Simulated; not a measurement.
# Ba2Zn2S2O2, PBE: a self-consistent calculation at fixed positions

Program: an electronic-structure code (development build), plane waves with its own PAW datasets. The cell matches entry 4310117 of the Crystallography Open Database, at 1.029 times its volume per atom.

## Input

Lengths are in Å, energies in eV and positions fractional. Keys for the starting density, mixing and convergence are left out.

```yaml
crystal:
  lattice:
    - [4.000182, 0.0, 0.0]
    - [2.000091, -6.489151, 0.0]
    - [0.0, 0.0, -6.17661]
  atoms:
    - { symbol: Ba, position: [0.39205, 0.2159, 0.75] }
    - { symbol: Ba, position: [0.60795, 0.7841, 0.25] }
    - { symbol: Zn, position: [0.09778, 0.80444, 0.75] }
    - { symbol: Zn, position: [0.90222, 0.19556, 0.25] }
    - { symbol: S, position: [0.69394, 0.61212, 0.75] }
    - { symbol: S, position: [0.30606, 0.38788, 0.25] }
    - { symbol: O, position: [0.0, 0.0, 0.0] }
    - { symbol: O, position: [0.0, 0.0, 0.5] }
kpoints:
  mp_grid: { grid: [5, 3, 3], shift: [0.5, 0.5, 0.0] }
magnetization:
  spin_polarized: false
scf:
  occupations: { method: fermi_dirac }
  lower_state_search: "off"
hamiltonian:
  pseudopotentials: { kind: paw }
  xc: pbe
basis:
  ecutwfc: 420
```

## Result

- Free energy: -21485.6038 eV per cell, -2685.7005 eV per atom (its zero depends on the PAW datasets)
- Energy extrapolated to zero smearing: -21485.6038 eV per cell
- Valence electrons: 68
- k-points at the start of the run: 16
- Spin: not polarised

Electrons near each atom are the smooth valence density's integral over a sphere (radii in Å: Ba 1.40, Zn 1.40, S 1.32, O 0.95). The spheres may overlap, only waves up to 11 Å⁻¹ are summed, and the values aren't ionic charges.

| Atom | Electrons |
|---|---|
| Ba 1 | 7.38 |
| Ba 2 | 7.38 |
| Zn 3 | 11.57 |
| Zn 4 | 11.57 |
| S 5 | 5.39 |
| S 6 | 5.39 |
| O 7 | 5.63 |
| O 8 | 5.63 |

Long-wave Fourier components of the smooth valence density, as its integral over the cell times exp(-iG·r), in electrons:

| h k l | d, Å | Re | Im |
|---|---|---|---|
| 0 1 0 | 6.489 | 14.2 | 0.00 |
| 0 1 1 | 4.474 | -12.8 | 0.00 |
| 0 1 -1 | 4.474 | 12.8 | 0.00 |
| 1 0 0 | 3.823 | 15.3 | 0.00 |
| 1 1 0 | 3.823 | 15.3 | 0.00 |
| 1 0 1 | 3.251 | 9.27 | 0.00 |
| 1 0 -1 | 3.251 | -9.27 | 0.00 |
| 1 1 1 | 3.251 | -9.27 | 0.00 |
| 1 1 -1 | 3.251 | 9.27 | 0.00 |
| 0 2 0 | 3.245 | -10.2 | 0.00 |
| 0 0 2 | 3.088 | -20.5 | 0.00 |
| 1 2 0 | 2.937 | 12.0 | 0.00 |
| 1 -1 0 | 2.937 | 12.0 | 0.00 |
| 0 2 1 | 2.872 | -2.78 | 0.00 |

This state isn't known to be the ground state.
